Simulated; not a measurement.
# Hg2Co2AlC, PBE: a self-consistent calculation at fixed positions

Program: an electronic-structure code (development build), plane waves with its own PAW datasets. The cell is disordered. It was generated, and needn't be a real material.

## Input

Lengths are in Å, energies in eV and positions fractional. Keys for the starting density, mixing and convergence are left out.

```yaml
crystal:
  lattice:
    - [4.494194, -1.22668, 0.431137]
    - [-0.01189, 4.540537, 0.581504]
    - [-0.463341, 0.116429, 5.233703]
  atoms:
    - { symbol: Hg, position: [0.350105, 0.686113, 0.287932] }
    - { symbol: Hg, position: [0.758856, 0.270318, 0.19292] }
    - { symbol: Co, position: [0.190405, 0.53898, 0.807795] }
    - { symbol: Co, position: [0.760833, 0.823592, 0.889927] }
    - { symbol: Al, position: [0.166291, 0.098885, 0.517474] }
    - { symbol: C, position: [0.663939, 0.273014, 0.648447] }
kpoints:
  mp_grid: { grid: [4, 4, 4], shift: [0.0, 0.0, 0.0] }
magnetization:
  spin_polarized: false
scf:
  occupations: { method: fermi_dirac }
  lower_state_search: "off"
hamiltonian:
  pseudopotentials: { kind: paw }
  xc: pbe
basis:
  ecutwfc: 420
```

## Result

- Free energy: -38660.5555 eV per cell, -6443.4259 eV per atom (its zero depends on the PAW datasets)
- Energy extrapolated to zero smearing: -38660.4072 eV per cell
- Valence electrons: 81
- k-points at the start of the run: 36
- Spin: not polarised

Electrons near each atom are the smooth valence density's integral over a sphere (radii in Å: Hg 1.40, Co 1.39, Al 1.40, C 1.06). The spheres may overlap, only waves up to 11 Å⁻¹ are summed, and the values aren't ionic charges.

| Atom | Electrons |
|---|---|
| Hg 1 | 18.68 |
| Hg 2 | 18.64 |
| Co 3 | 16.23 |
| Co 4 | 16.24 |
| Al 5 | 1.98 |
| C 6 | 3.19 |

Long-wave Fourier components of the smooth valence density, as its integral over the cell times exp(-iG·r), in electrons:

| h k l | d, Å | Re | Im |
|---|---|---|---|
| 0 0 1 | 5.193 | 15.4 | -5.29 |
| 1 0 0 | 4.525 | -3.04 | 5.47 |
| 0 1 0 | 4.378 | -15.2 | 11.7 |
| 1 -1 0 | 3.643 | -18.3 | 25.6 |
| 0 1 1 | 3.634 | -8.95 | 3.03 |
| 1 0 1 | 3.482 | 8.58 | 24.1 |
| 1 0 -1 | 3.345 | 1.51 | 1.30 |
| 1 -1 -1 | 3.126 | 5.91 | -12.0 |
| 0 1 -1 | 3.119 | 9.19 | 6.07 |
| 1 -1 1 | 2.856 | 2.09 | 21.8 |
| 1 1 0 | 2.810 | 12.8 | 13.9 |
| 1 1 1 | 2.611 | -27.3 | -18.7 |
| 0 0 2 | 2.596 | -24.7 | 15.0 |
| 0 1 2 | 2.401 | -10.3 | -3.42 |

This state isn't known to be the ground state.
